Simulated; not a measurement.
# SNi2Si2, PBE: a self-consistent calculation at fixed positions

Program: an electronic-structure code (development build), plane waves with its own PAW datasets. The cell is a known structure type with other elements put in, then strained and with its atoms displaced. It was generated, and needn't be a real material.

## Input

Lengths are in Å, energies in eV and positions fractional. Keys for the starting density, mixing and convergence are left out.

```yaml
crystal:
  lattice:
    - [-0.004971, 4.10493, -0.016265]
    - [4.094251, -0.004971, 0.055369]
    - [1.980829, 2.068724, -4.768181]
  atoms:
    - { symbol: S, position: [0.999329, 0.980493, 0.023404] }
    - { symbol: Ni, position: [0.73848, 0.267098, 0.50447] }
    - { symbol: Ni, position: [0.226822, 0.736993, 0.489444] }
    - { symbol: Si, position: [0.423653, 0.395088, 0.205505] }
    - { symbol: Si, position: [0.644449, 0.618625, 0.744624] }
kpoints:
  mp_grid: { grid: [5, 5, 4], shift: [0.5, 0.0, 0.0] }
magnetization:
  spin_polarized: false
scf:
  occupations: { method: fermi_dirac }
  lower_state_search: "off"
hamiltonian:
  pseudopotentials: { kind: paw }
  xc: pbe
basis:
  ecutwfc: 420
```

## Result

- Free energy: -13852.0450 eV per cell, -2770.4090 eV per atom (its zero depends on the PAW datasets)
- Energy extrapolated to zero smearing: -13851.9956 eV per cell
- Valence electrons: 50
- k-points at the start of the run: 51
- Spin: not polarised

Electrons near each atom are the smooth valence density's integral over a sphere (radii in Å: S 1.32, Ni 1.38, Si 1.40). The spheres may overlap, only waves up to 11 Å⁻¹ are summed, and the values aren't ionic charges.

| Atom | Electrons |
|---|---|
| S 1 | 4.99 |
| Ni 2 | 17.60 |
| Ni 3 | 17.60 |
| Si 4 | 3.36 |
| Si 5 | 3.62 |

Long-wave Fourier components of the smooth valence density, as its integral over the cell times exp(-iG·r), in electrons:

| h k l | d, Å | Re | Im |
|---|---|---|---|
| 0 0 1 | 4.786 | -27.0 | -1.09 |
| 0 1 0 | 3.801 | -2.00 | 0.59 |
| 1 0 1 | 3.783 | -1.52 | -0.68 |
| 1 0 0 | 3.762 | 2.03 | 0.72 |
| 0 1 1 | 3.728 | 5.26 | -0.36 |
| 1 -1 0 | 2.902 | -22.2 | -3.92 |
| 1 1 1 | 2.895 | -21.8 | -3.30 |
| 0 1 -1 | 2.550 | 3.53 | 0.36 |
| 1 0 2 | 2.529 | 5.53 | -0.03 |
| 1 0 -1 | 2.510 | 2.48 | 0.08 |
| 1 -1 1 | 2.509 | 26.2 | 3.06 |
| 1 1 0 | 2.492 | 26.1 | 2.52 |
| 0 1 2 | 2.484 | -2.43 | -0.27 |
| 1 1 2 | 2.463 | 25.2 | 2.94 |

This state isn't known to be the ground state.
